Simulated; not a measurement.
# KCd4P3, LDA: a self-consistent calculation at fixed positions

Program: an electronic-structure code (development build), plane waves with its own PAW datasets. The cell is a known structure type with other elements put in, at an estimated volume, with no exact symmetry. It was generated, and needn't be a real material.

## Input

Lengths are in Å, energies in eV and positions fractional. Keys for the starting density, mixing and convergence are left out.

```yaml
crystal:
  lattice:
    - [4.30439455, 0.0252495, 0.03119724]
    - [-2.13033062, 3.67706551, -0.01035923]
    - [-2.06039338, 1.23366266, 11.65131854]
  atoms:
    - { symbol: K, position: [0.456798, 0.481415, 0.527732] }
    - { symbol: Cd, position: [0.054211, 0.912978, 0.291013] }
    - { symbol: Cd, position: [0.882083, 0.067718, 0.739628] }
    - { symbol: Cd, position: [0.410029, 0.695842, 0.935288] }
    - { symbol: Cd, position: [0.691153, 0.330135, 0.09949] }
    - { symbol: P, position: [0.328435, 0.885648, 0.65314] }
    - { symbol: P, position: [0.785208, 0.275593, 0.294426] }
    - { symbol: P, position: [0.09412, 0.103792, 0.99443] }
kpoints:
  mp_grid: { grid: [5, 5, 2], shift: [0.0, 0.0, 0.0] }
magnetization:
  spin_polarized: false
scf:
  occupations: { method: gaussian, width: 0.0162 }
  lower_state_search: "off"
hamiltonian:
  pseudopotentials: { kind: paw }
  xc: lda
basis:
  ecutwfc: 420
```

## Result

- Free energy: -36144.0635 eV per cell, -4518.0079 eV per atom (its zero depends on the PAW datasets)
- Energy extrapolated to zero smearing: -36144.0630 eV per cell
- Valence electrons: 104
- k-points at the start of the run: 26
- Spin: not polarised

Electrons near each atom are the smooth valence density's integral over a sphere (radii in Å: K 1.40, Cd 1.40, P 1.39). The spheres may overlap, only waves up to 11 Å⁻¹ are summed, and the values aren't ionic charges.

| Atom | Electrons |
|---|---|
| K 1 | 8.00 |
| Cd 2 | 18.96 |
| Cd 3 | 18.88 |
| Cd 4 | 18.94 |
| Cd 5 | 19.00 |
| P 6 | 4.59 |
| P 7 | 4.82 |
| P 8 | 4.71 |

Long-wave Fourier components of the smooth valence density, as its integral over the cell times exp(-iG·r), in electrons:

| h k l | d, Å | Re | Im |
|---|---|---|---|
| 0 0 1 | 11.664 | 19.6 | -2.04 |
| 0 0 2 | 5.832 | -9.15 | -1.46 |
| 0 0 3 | 3.888 | 16.8 | 1.60 |
| 1 0 0 | 3.721 | 2.91 | 8.31 |
| 1 -1 -1 | 3.674 | 22.2 | 3.29 |
| 0 1 0 | 3.668 | 12.0 | -0.54 |
| 1 0 -1 | 3.644 | -13.1 | 12.3 |
| 1 -1 0 | 3.627 | 5.75 | 5.59 |
| 0 1 1 | 3.612 | -11.0 | 4.10 |
| 1 0 1 | 3.454 | -11.2 | -1.47 |
| 0 1 -1 | 3.396 | -4.90 | -4.56 |
| 1 -1 -2 | 3.393 | 5.48 | -5.46 |
| 1 -1 1 | 3.285 | -49.2 | 7.97 |
| 1 0 -2 | 3.277 | -53.4 | -14.7 |

This state isn't known to be the ground state.
